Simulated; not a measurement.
# Ca2Sb2, HSE06 with spin-orbit coupling: a self-consistent calculation at fixed positions

Program: an electronic-structure code (development build), plane waves with its own PAW datasets. The cell is a known structure type with other elements put in, then strained and with its atoms displaced. It was generated, and needn't be a real material.

## Input

Lengths are in Å, energies in eV and positions fractional. Keys for the starting density, mixing and convergence are left out.

```yaml
crystal:
  lattice:
    - [2.302714, 3.950988, -0.007914]
    - [-2.324076, 3.963321, -0.018597]
    - [0.013498, -0.01934, 5.804857]
  atoms:
    - { symbol: Ca, position: [0.992514, 0.996063, 0.015602] }
    - { symbol: Ca, position: [0.983797, 0.001863, 0.502844] }
    - { symbol: Sb, position: [0.337437, 0.322705, 0.253193] }
    - { symbol: Sb, position: [0.658797, 0.677451, 0.75056] }
kpoints:
  mp_grid: { grid: [3, 3, 2], shift: [0, 0, 0] }
magnetization:
  noncollinear: true
  spin_orbit: true
scf:
  occupations: { method: fermi_dirac }
hamiltonian:
  pseudopotentials: { kind: paw_fr }
  xc: hse06
basis:
  ecutwfc: 420
```

## Result

The hybrid ran on the mesh above. Its free energy and density were then corrected to a 5×5×3 mesh, by adding the change that a PBE run showed between the two meshes.

- Free energy: -16609.3542 eV per cell, -4152.3385 eV per atom (its zero depends on the PAW datasets)
- Valence electrons: 50
- k-points at the start of the run: 10
- Spin: spinor wavefunctions, with every site's spin moment under 0.01 μB

Electrons near each atom are the smooth valence density's integral over a sphere (radii in Å: Ca 1.40, Sb 1.40). The spheres may overlap, only waves up to 11 Å⁻¹ are summed, and the values aren't ionic charges.

| Atom | Electrons |
|---|---|
| Ca 1 | 8.63 |
| Ca 2 | 8.64 |
| Sb 3 | 13.25 |
| Sb 4 | 13.22 |

Long-wave Fourier components of the smooth valence density, as its integral over the cell times exp(-iG·r), in electrons:

| h k l | d, Å | Re | Im |
|---|---|---|---|
| 0 0 1 | 5.805 | -0.25 | -0.65 |
| 0 1 0 | 4.003 | 4.07 | 0.09 |
| 1 0 0 | 3.985 | 2.01 | 0.88 |
| 1 1 0 | 3.957 | 2.15 | 0.98 |
| 0 1 -1 | 3.307 | 17.3 | 0.90 |
| 1 0 1 | 3.286 | -16.1 | -0.81 |
| 0 1 1 | 3.284 | -17.1 | -0.06 |
| 1 0 -1 | 3.284 | 16.2 | 0.53 |
| 1 1 -1 | 3.280 | -16.2 | 0.00 |
| 1 1 1 | 3.260 | 16.2 | -0.60 |
| 0 0 2 | 2.902 | -6.71 | -0.84 |
| 0 1 -2 | 2.358 | 14.8 | 1.23 |
| 1 1 -2 | 2.348 | 16.3 | 1.97 |
| 1 0 2 | 2.347 | 16.5 | -0.47 |

This state isn't known to be the ground state.
